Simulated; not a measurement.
# Na16Cl15, r2SCAN: a self-consistent calculation at fixed positions

Program: an electronic-structure code (development build), plane waves with its own PAW datasets. The cell is a crystal's, with a point defect. It was generated, and needn't be a real material.

## Input

Lengths are in Å, energies in eV and positions fractional. Keys for the starting density, mixing and convergence are left out.

```yaml
crystal:
  lattice:
    - [-5.59122363, 5.59122363, 5.59122363]
    - [5.59122363, -5.59122363, 5.59122363]
    - [5.59122363, 5.59122363, -5.59122363]
  atoms:
    - { symbol: Na, position: [0.0, 0.0, 0.0], spin: 0.1667 }
    - { symbol: Na, position: [0.0, 0.25, 0.75], spin: 0.1667 }
    - { symbol: Na, position: [0.0, 0.5, 0.5] }
    - { symbol: Na, position: [0.0, 0.75, 0.25] }
    - { symbol: Na, position: [0.25, 0.0, 0.75], spin: 0.1667 }
    - { symbol: Na, position: [0.25, 0.25, 0.5] }
    - { symbol: Na, position: [0.25, 0.5, 0.25], spin: 0.1667 }
    - { symbol: Na, position: [0.25, 0.75, 0.0] }
    - { symbol: Na, position: [0.5, 0.0, 0.5] }
    - { symbol: Na, position: [0.5, 0.25, 0.25], spin: 0.1667 }
    - { symbol: Na, position: [0.5, 0.5, 0.0], spin: 0.1667 }
    - { symbol: Na, position: [0.5, 0.75, 0.75] }
    - { symbol: Na, position: [0.75, 0.0, 0.25] }
    - { symbol: Na, position: [0.75, 0.25, 0.0] }
    - { symbol: Na, position: [0.75, 0.5, 0.75] }
    - { symbol: Na, position: [0.75, 0.75, 0.5] }
    - { symbol: Cl, position: [0.5, 0.5, 0.5] }
    - { symbol: Cl, position: [0.5, 0.75, 0.25] }
    - { symbol: Cl, position: [0.5, 0.0, 0.0] }
    - { symbol: Cl, position: [0.5, 0.25, 0.75] }
    - { symbol: Cl, position: [0.75, 0.5, 0.25] }
    - { symbol: Cl, position: [0.75, 0.75, 0.0] }
    - { symbol: Cl, position: [0.75, 0.0, 0.75] }
    - { symbol: Cl, position: [0.75, 0.25, 0.5] }
    - { symbol: Cl, position: [0.0, 0.5, 0.0] }
    - { symbol: Cl, position: [0.0, 0.75, 0.75] }
    - { symbol: Cl, position: [0.0, 0.0, 0.5] }
    - { symbol: Cl, position: [0.0, 0.25, 0.25] }
    - { symbol: Cl, position: [0.25, 0.5, 0.75] }
    - { symbol: Cl, position: [0.25, 0.75, 0.5] }
    - { symbol: Cl, position: [0.25, 0.0, 0.25] }
kpoints:
  mp_grid: { grid: [3, 3, 3], shift: [0.0, 0.0, 0.0] }
magnetization:
  spin_polarized: true
scf:
  occupations: { method: fermi_dirac }
hamiltonian:
  pseudopotentials: { kind: paw }
  xc: r2scan
basis:
  ecutwfc: 500
```

## Result

- Free energy: -40132.7449 eV per cell, -1294.6047 eV per atom (its zero depends on the PAW datasets)
- Energy extrapolated to zero smearing: -40132.7417 eV per cell
- Valence electrons: 249
- k-points at the start of the run: 4
- Spin: collinear

Electrons near each atom are the smooth valence density's integral over a sphere (radii in Å: Na 1.40, Cl 1.28). The spheres may overlap, only waves up to 11 Å⁻¹ are summed, and the values aren't ionic charges. The spin moments are the program's own, from other spheres that don't overlap.

| Atom | Electrons | Spin moment, μB |
|---|---|---|
| Na 1 | 8.25 | 0.02 |
| Na 2 | 8.25 | 0.02 |
| Na 3 | 8.27 | 0.00 |
| Na 4 | 8.27 | 0.00 |
| Na 5 | 8.25 | 0.02 |
| Na 6 | 8.27 | 0.00 |
| Na 7 | 8.25 | 0.02 |
| Na 8 | 8.27 | 0.00 |
| Na 9 | 8.27 | 0.00 |
| Na 10 | 8.25 | 0.02 |
| Na 11 | 8.25 | 0.02 |
| Na 12 | 8.27 | 0.00 |
| Na 13 | 8.27 | 0.00 |
| Na 14 | 8.27 | 0.00 |
| Na 15 | 8.27 | 0.00 |
| Na 16 | 8.27 | 0.00 |
| Cl 17 | 6.27 | 0.01 |
| Cl 18 | 6.27 | 0.01 |
| Cl 19 | 6.27 | 0.01 |
| Cl 20 | 6.27 | 0.01 |
| Cl 21 | 6.27 | 0.01 |
| Cl 22 | 6.27 | 0.00 |
| Cl 23 | 6.27 | 0.01 |
| Cl 24 | 6.27 | 0.00 |
| Cl 25 | 6.27 | 0.01 |
| Cl 26 | 6.27 | 0.01 |
| Cl 27 | 6.27 | 0.01 |
| Cl 28 | 6.27 | 0.01 |
| Cl 29 | 6.27 | 0.01 |
| Cl 30 | 6.27 | 0.00 |
| Cl 31 | 6.27 | 0.01 |

Long-wave Fourier components of the smooth valence density, as its integral over the cell times exp(-iG·r), in electrons:

| h k l | d, Å | Re | Im |
|---|---|---|---|
| 0 0 1 | 7.907 | -6.35 | 0.00 |
| 0 1 0 | 7.907 | 0.00 | 6.35 |
| 0 1 -1 | 7.907 | 0.00 | 6.35 |
| 1 0 0 | 7.907 | 0.00 | 6.35 |
| 1 0 -1 | 7.907 | 0.00 | 6.35 |
| 1 -1 0 | 7.907 | -6.35 | 0.00 |
| 1 1 -1 | 5.591 | 5.76 | 0.00 |
| 1 -1 1 | 5.591 | -5.76 | 0.00 |
| 1 -1 -1 | 5.591 | -5.76 | 0.00 |
| 0 1 1 | 4.565 | 0.00 | 5.22 |
| 0 1 -2 | 4.565 | 0.00 | 5.22 |
| 0 2 -1 | 4.565 | 5.22 | 0.00 |
| 1 0 1 | 4.565 | 0.00 | 5.22 |
| 1 0 -2 | 4.565 | 0.00 | 5.22 |

This state isn't known to be the ground state.
